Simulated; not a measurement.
# Hf4Ge4Mg2, PBE: a self-consistent calculation at fixed positions

Program: an electronic-structure code (development build), plane waves with its own PAW datasets. The cell is a known structure type with other elements put in, then strained and with its atoms displaced. It was generated, and needn't be a real material.

## Input

Lengths are in Å, energies in eV and positions fractional. Keys for the starting density, mixing and convergence are left out.

```yaml
crystal:
  lattice:
    - [6.87296, 0.040384, 0.006743]
    - [0.040384, 6.979914, -0.059884]
    - [0.003971, -0.03527, 4.211152]
  atoms:
    - { symbol: Hf, position: [0.176926, 0.677019, 0.501565] }
    - { symbol: Hf, position: [0.326446, 0.180519, 0.509806] }
    - { symbol: Hf, position: [0.830976, 0.307713, 0.493486] }
    - { symbol: Hf, position: [0.675369, 0.824889, 0.493859] }
    - { symbol: Ge, position: [0.383975, 0.877396, 0.013129] }
    - { symbol: Ge, position: [0.118736, 0.378366, 0.998757] }
    - { symbol: Ge, position: [0.621922, 0.1136, 0.984301] }
    - { symbol: Ge, position: [0.884085, 0.620655, 0.011901] }
    - { symbol: Mg, position: [0.004498, 0.993785, 0.010771] }
    - { symbol: Mg, position: [0.500858, 0.501226, 0.004814] }
kpoints:
  mp_grid: { grid: [3, 3, 4], shift: [0.0, 0.0, 0.0] }
magnetization:
  spin_polarized: false
scf:
  occupations: { method: fermi_dirac }
  lower_state_search: "off"
hamiltonian:
  pseudopotentials: { kind: paw }
  xc: pbe
basis:
  ecutwfc: 420
```

## Result

- Free energy: -83916.3359 eV per cell, -8391.6336 eV per atom (its zero depends on the PAW datasets)
- Energy extrapolated to zero smearing: -83916.2259 eV per cell
- Valence electrons: 180
- k-points at the start of the run: 19
- Spin: not polarised

Electrons near each atom are the smooth valence density's integral over a sphere (radii in Å: Hf 1.40, Ge 1.40, Mg 1.40). The spheres may overlap, only waves up to 11 Å⁻¹ are summed, and the values aren't ionic charges.

| Atom | Electrons |
|---|---|
| Hf 1 | 23.81 |
| Hf 2 | 23.80 |
| Hf 3 | 23.80 |
| Hf 4 | 23.81 |
| Ge 5 | 13.22 |
| Ge 6 | 13.21 |
| Ge 7 | 13.22 |
| Ge 8 | 13.20 |
| Mg 9 | 9.06 |
| Mg 10 | 9.02 |

Long-wave Fourier components of the smooth valence density, as its integral over the cell times exp(-iG·r), in electrons:

| h k l | d, Å | Re | Im |
|---|---|---|---|
| 0 1 0 | 6.979 | 2.21 | -0.36 |
| 1 0 0 | 6.873 | 0.57 | -0.46 |
| 1 1 0 | 4.926 | -25.1 | 1.74 |
| 1 -1 0 | 4.868 | -25.7 | 4.07 |
| 0 0 1 | 4.211 | -21.3 | -1.55 |
| 0 1 -1 | 3.633 | -4.10 | 0.99 |
| 1 0 1 | 3.594 | 1.70 | -1.16 |
| 1 0 -1 | 3.587 | -2.00 | 1.72 |
| 0 1 1 | 3.579 | 1.46 | 2.49 |
| 0 2 0 | 3.489 | -31.1 | -1.10 |
| 2 0 0 | 3.436 | -24.5 | 0.71 |
| 1 1 -1 | 3.217 | 8.89 | -0.44 |
| 1 -1 1 | 3.206 | 8.04 | -2.40 |
| 1 1 1 | 3.184 | 3.76 | -2.15 |

This state isn't known to be the ground state.
